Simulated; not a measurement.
# ReI6K2, PBE: a self-consistent calculation at fixed positions

Program: an electronic-structure code (development build), plane waves with its own PAW datasets. The cell is a known structure type with other elements put in, at an estimated volume. It was generated, and needn't be a real material. It carries a charge of -1 e.

## Input

Lengths are in Å, energies in eV and positions fractional. Keys for the starting density, mixing and convergence are left out.

```yaml
crystal:
  lattice:
    - [3.817254, 6.611674, 0.0]
    - [-3.817254, 6.611674, 0.0]
    - [0.0, 0.0, 5.949001]
  atoms:
    - { symbol: Re, position: [0.0, 0.0, 0.0] }
    - { symbol: I, position: [0.3254, 0.8373, 0.2299] }
    - { symbol: I, position: [0.8373, 0.3254, 0.2299] }
    - { symbol: I, position: [0.8373, 0.8373, 0.2299] }
    - { symbol: I, position: [0.1627, 0.1627, 0.7701] }
    - { symbol: I, position: [0.1627, 0.6746, 0.7701] }
    - { symbol: I, position: [0.6746, 0.1627, 0.7701] }
    - { symbol: K, position: [0.3333, 0.3334, 0.2955] }
    - { symbol: K, position: [0.6667, 0.6666, 0.7045] }
kpoints:
  mp_grid: { grid: [3, 3, 3], shift: [0.0, 0.0, 0.5] }
magnetization:
  spin_polarized: false
scf:
  occupations: { method: cold, width: 0.0216 }
  lower_state_search: "off"
hamiltonian:
  pseudopotentials: { kind: paw }
  xc: pbe
total_charge: -1
basis:
  ecutwfc: 420
```

## Result

- Free energy: -59016.1975 eV per cell, -6557.3553 eV per atom (its zero depends on the PAW datasets)
- Energy extrapolated to zero smearing: -59016.1979 eV per cell
- Valence electrons: 136
- k-points at the start of the run: 10
- Spin: not polarised

Electrons near each atom are the smooth valence density's integral over a sphere (radii in Å: Re 1.40, I 1.40, K 1.40). The spheres may overlap, only waves up to 11 Å⁻¹ are summed, and the values aren't ionic charges.

| Atom | Electrons |
|---|---|
| Re 1 | 14.11 |
| I 2 | 15.26 |
| I 3 | 15.27 |
| I 4 | 15.26 |
| I 5 | 15.26 |
| I 6 | 15.27 |
| I 7 | 15.26 |
| K 8 | 7.81 |
| K 9 | 7.81 |

Long-wave Fourier components of the smooth valence density, as the integral over the cell of the density times exp(-iG·r), in electrons:

| h k l | d, Å | Re | Im |
|---|---|---|---|
| 0 1 0 | 6.612 | 23.1 | 0.00 |
| 1 0 0 | 6.612 | 23.2 | 0.00 |
| 1 1 0 | 6.612 | 23.2 | 0.00 |
| 0 0 1 | 5.949 | 19.6 | 0.00 |
| 0 1 1 | 4.422 | 25.3 | 0.00 |
| 0 1 -1 | 4.422 | 4.38 | 0.00 |
| 1 0 1 | 4.422 | 25.3 | 0.00 |
| 1 0 -1 | 4.422 | 4.38 | 0.00 |
| 1 1 1 | 4.422 | 4.38 | 0.00 |
| 1 1 -1 | 4.422 | 25.3 | 0.00 |
| 1 2 0 | 3.817 | -2.03 | 0.00 |
| 1 -1 0 | 3.817 | -2.03 | 0.00 |
| 2 1 0 | 3.817 | -2.03 | 0.00 |
| 0 2 0 | 3.306 | -29.1 | 0.00 |

This state isn't known to be the ground state.
